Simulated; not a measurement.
# O2Rb2Cu2, CAM-B3LYP: a self-consistent calculation at fixed positions

Program: an electronic-structure code (development build), plane waves with its own PAW datasets. The cell is a known structure type with other elements put in, then strained and with its atoms displaced. It was generated, and needn't be a real material.

## Input

Lengths are in Å, energies in eV and positions fractional. Keys for the starting density, mixing and convergence are left out.

```yaml
crystal:
  lattice:
    - [-4.843544, -0.040923, 0.005361]
    - [-0.006218, 0.006204, 5.860691]
    - [0.038079, 4.988313, 2.935729]
  atoms:
    - { symbol: O, position: [0.773493, 0.169954, 0.707794] }
    - { symbol: O, position: [0.22526, 0.842557, 0.263178] }
    - { symbol: Rb, position: [0.74868, 0.698012, 0.627691] }
    - { symbol: Rb, position: [0.258137, 0.345797, 0.331804] }
    - { symbol: Cu, position: [0.98907, 0.990367, 0.996228], spin: 1.0 }
    - { symbol: Cu, position: [0.471059, 0.991027, 0.001299], spin: 1.0 }
kpoints:
  mp_grid: { grid: [2, 2, 2], shift: [0, 0, 0] }
magnetization:
  spin_polarized: true
scf:
  occupations: { method: fermi_dirac }
hamiltonian:
  pseudopotentials: { kind: paw }
  xc: cam_b3lyp
basis:
  ecutwfc: 420
```

## Result

The hybrid ran on the mesh above. Its free energy and density were then corrected to a 4×4×4 mesh, by adding the change that a BLYP run showed between the two meshes.

- Free energy: -20971.6097 eV per cell, -3495.2683 eV per atom (its zero depends on the PAW datasets)
- Valence electrons: 68
- k-points at the start of the run: 8
- Spin: collinear, with every site's spin moment under 0.01 μB

Electrons near each atom are the smooth valence density's integral over a sphere (radii in Å: O 0.95, Rb 1.40, Cu 1.40). The spheres may overlap, only waves up to 11 Å⁻¹ are summed, and the values aren't ionic charges.

| Atom | Electrons |
|---|---|
| O 1 | 5.64 |
| O 2 | 5.76 |
| Rb 3 | 7.45 |
| Rb 4 | 7.45 |
| Cu 5 | 19.65 |
| Cu 6 | 18.99 |

Long-wave Fourier components of the smooth valence density, as the integral over the cell of the density times exp(-iG·r), in electrons:

| h k l | d, Å | Re | Im |
|---|---|---|---|
| 0 1 1 | 5.057 | 36.9 | 2.80 |
| 0 1 0 | 5.048 | 34.2 | 2.55 |
| 0 0 1 | 4.985 | 24.3 | -0.88 |
| 1 0 0 | 4.843 | 1.57 | -1.85 |
| 1 1 0 | 3.513 | 0.84 | -0.60 |
| 1 -1 -1 | 3.509 | -1.04 | -2.56 |
| 1 0 -1 | 3.503 | 17.8 | -4.29 |
| 1 1 1 | 3.486 | 3.85 | -1.74 |
| 1 -1 0 | 3.477 | 1.37 | -1.10 |
| 1 0 1 | 3.445 | -17.4 | -3.00 |
| 0 2 1 | 2.930 | 44.9 | 2.52 |
| 0 1 2 | 2.893 | 29.5 | 2.06 |
| 0 1 -1 | 2.888 | 27.9 | 0.51 |
| 0 2 2 | 2.529 | 23.6 | 3.67 |

This state isn't known to be the ground state.
